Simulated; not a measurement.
# Ti2K2S4, PBE with spin-orbit coupling: a self-consistent calculation at fixed positions

Program: an electronic-structure code (development build), plane waves with its own PAW datasets. The cell is a known structure type with other elements put in, at an estimated volume. It was generated, and needn't be a real material.

## Input

Lengths are in Å, energies in eV and positions fractional. Keys for the starting density, mixing and convergence are left out.

```yaml
crystal:
  lattice:
    - [3.592149, 5.725051, 0.0]
    - [3.592149, -5.725051, 0.0]
    - [2.178596, 0.0, -5.058643]
  atoms:
    - { symbol: Ti, position: [0.999, 0.001, 0.75], spin: 1, spin_axis: [0.03863, -0.80988, -0.58532] }
    - { symbol: Ti, position: [0.001, 0.999, 0.25], spin: 1, spin_axis: [0.03863, -0.80988, -0.58532] }
    - { symbol: K, position: [0.35, 0.65, 0.75] }
    - { symbol: K, position: [0.65, 0.35, 0.25] }
    - { symbol: S, position: [0.313, 0.083, 0.878] }
    - { symbol: S, position: [0.917, 0.687, 0.622] }
    - { symbol: S, position: [0.687, 0.917, 0.122] }
    - { symbol: S, position: [0.083, 0.313, 0.378] }
kpoints:
  mp_grid: { grid: [3, 3, 4], shift: [0.5, 0.5, 0.0] }
magnetization:
  noncollinear: true
  spin_orbit: true
scf:
  occupations: { method: fermi_dirac }
hamiltonian:
  pseudopotentials: { kind: paw_fr }
  xc: pbe
basis:
  ecutwfc: 420
```

## Result

- Free energy: -11693.6554 eV per cell, -1461.7069 eV per atom (its zero depends on the PAW datasets)
- Energy extrapolated to zero smearing: -11693.5878 eV per cell
- Valence electrons: 66
- k-points at the start of the run: 19
- Spin: spinor wavefunctions
- Total spin moment of the cell: about (0.0, -0.4, -0.3) μB

Electrons near each atom are the smooth valence density's integral over a sphere (radii in Å: Ti 1.40, K 1.40, S 1.32). The spheres may overlap, only waves up to 11 Å⁻¹ are summed, and the values aren't ionic charges. The spin moments are the program's own, under a smooth weight round each atom that overlaps its neighbours', so an atom can show some of a neighbour's spin and they needn't add up to the total.

| Atom | Electrons | Spin moment (x, y, z), μB |
|---|---|---|
| Ti 1 | 11.34 | 0.01, -0.16, -0.11 |
| Ti 2 | 11.34 | 0.01, -0.16, -0.11 |
| K 3 | 7.82 | 0.00, 0.00, 0.00 |
| K 4 | 7.82 | 0.00, 0.00, 0.00 |
| S 5 | 5.44 | 0.00, 0.00, 0.00 |
| S 6 | 5.44 | 0.00, 0.00, 0.00 |
| S 7 | 5.44 | 0.00, 0.00, 0.00 |
| S 8 | 5.44 | 0.00, 0.00, 0.00 |

Long-wave Fourier components of the smooth valence density, as its integral over the cell times exp(-iG·r), in electrons:

| h k l | d, Å | Re | Im |
|---|---|---|---|
| 1 -1 0 | 5.725 | 18.3 | 0.00 |
| 0 1 0 | 5.717 | 16.4 | 0.00 |
| 1 0 0 | 5.717 | 16.4 | 0.00 |
| 0 1 1 | 4.664 | -5.41 | 0.00 |
| 1 0 1 | 4.664 | 5.41 | 0.00 |
| 1 -1 1 | 3.791 | -1.44 | 0.00 |
| 1 -1 -1 | 3.791 | 1.44 | 0.00 |
| 1 -2 0 | 3.304 | 23.8 | 0.00 |
| 2 -1 0 | 3.304 | 23.8 | 0.00 |
| 1 1 0 | 3.299 | 16.9 | 0.00 |
| 0 1 -1 | 3.273 | 16.1 | 0.00 |
| 1 0 -1 | 3.273 | -16.1 | 0.00 |
| 1 -2 -1 | 3.057 | 1.21 | 0.00 |
| 2 -1 1 | 3.057 | -1.21 | 0.00 |

This state isn't known to be the ground state.
